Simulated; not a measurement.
# Rb2GeCl6, PBE: a self-consistent calculation at fixed positions

Program: an electronic-structure code (development build), plane waves with its own PAW datasets. The cell is a known structure type with other elements put in, at an estimated volume. It was generated, and needn't be a real material.

## Input

Lengths are in Å, energies in eV and positions fractional. Keys for the starting density, mixing and convergence are left out.

```yaml
crystal:
  lattice:
    - [0.0, 5.09716, 5.09716]
    - [5.09716, 0.0, 5.09716]
    - [5.09716, 5.09716, 0.0]
  atoms:
    - { symbol: Rb, position: [0.25, 0.25, 0.25] }
    - { symbol: Rb, position: [0.75, 0.75, 0.75] }
    - { symbol: Ge, position: [0.0, 0.0, 0.0] }
    - { symbol: Cl, position: [0.77, 0.23, 0.23] }
    - { symbol: Cl, position: [0.23, 0.77, 0.23] }
    - { symbol: Cl, position: [0.23, 0.77, 0.77] }
    - { symbol: Cl, position: [0.77, 0.23, 0.77] }
    - { symbol: Cl, position: [0.23, 0.23, 0.77] }
    - { symbol: Cl, position: [0.77, 0.77, 0.23] }
kpoints:
  mp_grid: { grid: [3, 3, 3], shift: [0.0, 0.0, 0.0] }
magnetization:
  spin_polarized: false
scf:
  occupations: { method: fermi_dirac }
  lower_state_search: "off"
hamiltonian:
  pseudopotentials: { kind: paw }
  xc: pbe
basis:
  ecutwfc: 420
```

## Result

- Free energy: -17319.1490 eV per cell, -1924.3499 eV per atom (its zero depends on the PAW datasets)
- Energy extrapolated to zero smearing: -17319.1489 eV per cell
- Valence electrons: 74
- k-points at the start of the run: 4
- Spin: not polarised

Electrons near each atom are the smooth valence density's integral over a sphere (radii in Å: Rb 1.40, Ge 1.40, Cl 1.28). The spheres may overlap, only waves up to 11 Å⁻¹ are summed, and the values aren't ionic charges.

| Atom | Electrons |
|---|---|
| Rb 1 | 7.44 |
| Rb 2 | 7.44 |
| Ge 3 | 13.04 |
| Cl 4 | 6.21 |
| Cl 5 | 6.21 |
| Cl 6 | 6.21 |
| Cl 7 | 6.21 |
| Cl 8 | 6.21 |
| Cl 9 | 6.21 |

Long-wave Fourier components of the smooth valence density, as its integral over the cell times exp(-iG·r), in electrons:

| h k l | d, Å | Re | Im |
|---|---|---|---|
| 0 0 1 | 5.886 | 16.7 | 0.00 |
| 0 1 0 | 5.886 | 16.7 | 0.00 |
| 1 0 0 | 5.886 | 16.7 | 0.00 |
| 1 1 1 | 5.886 | 16.7 | 0.00 |
| 0 1 1 | 5.097 | 10.1 | 0.00 |
| 1 0 1 | 5.097 | 10.1 | 0.00 |
| 1 1 0 | 5.097 | 10.1 | 0.00 |
| 1 2 1 | 3.604 | 12.3 | 0.00 |
| 2 1 1 | 3.604 | 12.3 | 0.00 |
| 0 1 -1 | 3.604 | 12.3 | 0.00 |
| 1 0 -1 | 3.604 | 12.3 | 0.00 |
| 1 1 2 | 3.604 | 12.3 | 0.00 |
| 1 -1 0 | 3.604 | 12.3 | 0.00 |
| 0 1 2 | 3.074 | 8.72 | 0.00 |

This state isn't known to be the ground state.
